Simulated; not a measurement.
# O6Mo2Ni2, a composed functional: a self-consistent calculation at fixed positions

Program: an electronic-structure code (development build), plane waves with its own PAW datasets. The cell is a known structure type with other elements put in, at an estimated volume. It was generated, and needn't be a real material.

## Input

Lengths are in Å, energies in eV and positions fractional. Keys for the starting density, mixing and convergence are left out.

```yaml
crystal:
  lattice:
    - [2.375342, -4.55134, 0.0]
    - [0.0, 2.89551, -4.239455]
    - [3.172698, 4.55134, 0.0]
  atoms:
    - { symbol: O, position: [0.53, 0.785, 0.67] }
    - { symbol: O, position: [0.215, 0.075, 0.67] }
    - { symbol: O, position: [0.925, 0.47, 0.67] }
    - { symbol: O, position: [0.47, 0.215, 0.33] }
    - { symbol: O, position: [0.785, 0.925, 0.33] }
    - { symbol: O, position: [0.075, 0.53, 0.33] }
    - { symbol: Mo, position: [0.142, 0.858, 0.426] }
    - { symbol: Mo, position: [0.858, 0.142, 0.574] }
    - { symbol: Ni, position: [0.352, 0.648, 0.056] }
    - { symbol: Ni, position: [0.648, 0.352, 0.944] }
kpoints:
  mp_grid: { grid: [4, 4, 4], shift: [0.0, 0.0, 0.0] }
magnetization:
  spin_polarized: false
scf:
  occupations: { method: gaussian, width: 0.0135 }
  lower_state_search: "off"
hamiltonian:
  pseudopotentials: { kind: paw }
  xc: { exchange: rpw86, correlation: pbe }
basis:
  ecutwfc: 420
```

## Result

- Free energy: -25159.9730 eV per cell, -2515.9973 eV per atom (its zero depends on the PAW datasets)
- Energy extrapolated to zero smearing: -25159.9727 eV per cell
- Valence electrons: 100
- k-points at the start of the run: 14
- Spin: not polarised

Electrons near each atom are the smooth valence density's integral over a sphere (radii in Å: O 0.95, Mo 1.40, Ni 1.38). The spheres may overlap, only waves up to 11 Å⁻¹ are summed, and the values aren't ionic charges.

| Atom | Electrons |
|---|---|
| O 1 | 5.87 |
| O 2 | 5.87 |
| O 3 | 5.87 |
| O 4 | 5.87 |
| O 5 | 5.87 |
| O 6 | 5.87 |
| Mo 7 | 14.42 |
| Mo 8 | 14.42 |
| Ni 9 | 17.21 |
| Ni 10 | 17.21 |

Long-wave Fourier components of the smooth valence density, as its integral over the cell times exp(-iG·r), in electrons:

| h k l | d, Å | Re | Im |
|---|---|---|---|
| 0 0 1 | 4.690 | -4.50 | 0.00 |
| 0 1 0 | 4.239 | -4.73 | 0.00 |
| 1 0 0 | 4.239 | -4.73 | 0.00 |
| 1 -1 -1 | 4.239 | -4.73 | 0.00 |
| 1 0 -1 | 3.758 | -15.9 | 0.00 |
| 1 -1 0 | 3.758 | -15.9 | 0.00 |
| 0 1 1 | 3.758 | -15.9 | 0.00 |
| 0 1 -1 | 2.759 | -32.6 | 0.00 |
| 1 0 1 | 2.759 | -32.6 | 0.00 |
| 1 -1 -2 | 2.759 | -32.6 | 0.00 |
| 1 1 0 | 2.567 | 26.4 | 0.00 |
| 2 -1 -1 | 2.567 | 26.4 | 0.00 |
| 1 -2 -1 | 2.567 | 26.4 | 0.00 |
| 1 0 -2 | 2.378 | 0.18 | 0.00 |

This state isn't known to be the ground state.
